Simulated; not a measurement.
# Sc2H4, r2SCAN: a self-consistent calculation at fixed positions

Program: an electronic-structure code (development build), plane waves with its own PAW datasets. The cell is strained, with displaced atoms. It was generated, and needn't be a real material.

## Input

Lengths are in Å, energies in eV and positions fractional. Keys for the starting density, mixing and convergence are left out.

```yaml
crystal:
  lattice:
    - [-2.411083, 4.606793, 2.379146]
    - [2.413806, -0.004613, 2.391095]
    - [2.346999, 2.240257, 0.062194]
  atoms:
    - { symbol: Sc, position: [0.027561, 0.02075, 0.95213] }
    - { symbol: Sc, position: [0.487342, 0.521708, 0.028214] }
    - { symbol: H, position: [0.131499, 0.361781, 0.217897] }
    - { symbol: H, position: [0.636703, 0.941568, 0.223252] }
    - { symbol: H, position: [0.34755, 0.112095, 0.76707] }
    - { symbol: H, position: [0.944709, 0.59877, 0.689112] }
kpoints:
  mp_grid: { grid: [4, 6, 7], shift: [0.5, 0.0, 0.5] }
magnetization:
  spin_polarized: false
scf:
  occupations: { method: fermi_dirac }
  lower_state_search: "off"
hamiltonian:
  pseudopotentials: { kind: paw }
  xc: r2scan
basis:
  ecutwfc: 500
```

## Result

- Free energy: -4348.6106 eV per cell, -724.7684 eV per atom (its zero depends on the PAW datasets)
- Energy extrapolated to zero smearing: -4348.5861 eV per cell
- Valence electrons: 26
- k-points at the start of the run: 84
- Spin: not polarised

Electrons near each atom are the smooth valence density's integral over a sphere (radii in Å: Sc 1.40, H 0.66). The spheres may overlap, only waves up to 11 Å⁻¹ are summed, and the values aren't ionic charges.

| Atom | Electrons |
|---|---|
| Sc 1 | 9.94 |
| Sc 2 | 9.70 |
| H 3 | 0.77 |
| H 4 | 0.72 |
| H 5 | 0.79 |
| H 6 | 0.74 |

Long-wave Fourier components of the smooth valence density, as its integral over the cell times exp(-iG·r), in electrons:

| h k l | d, Å | Re | Im |
|---|---|---|---|
| 1 0 0 | 5.437 | 0.28 | -2.72 |
| 0 1 1 | 2.860 | 0.32 | 2.39 |
| 0 1 0 | 2.844 | 0.20 | -0.31 |
| 1 -1 0 | 2.724 | 10.9 | 1.05 |
| 2 0 0 | 2.718 | 11.3 | -1.31 |
| 1 1 1 | 2.718 | 11.6 | -1.40 |
| 1 0 1 | 2.715 | 0.09 | 1.35 |
| 0 0 1 | 2.624 | 10.8 | 0.65 |
| 1 -1 -1 | 2.378 | 7.30 | 0.75 |
| 1 1 0 | 2.356 | 7.43 | -1.53 |
| 2 0 1 | 2.272 | 7.35 | -0.26 |
| 2 -1 0 | 2.164 | -0.34 | -2.74 |
| 2 1 1 | 2.151 | -0.45 | -0.09 |
| 1 0 -1 | 2.120 | -0.82 | -3.39 |

This state isn't known to be the ground state.
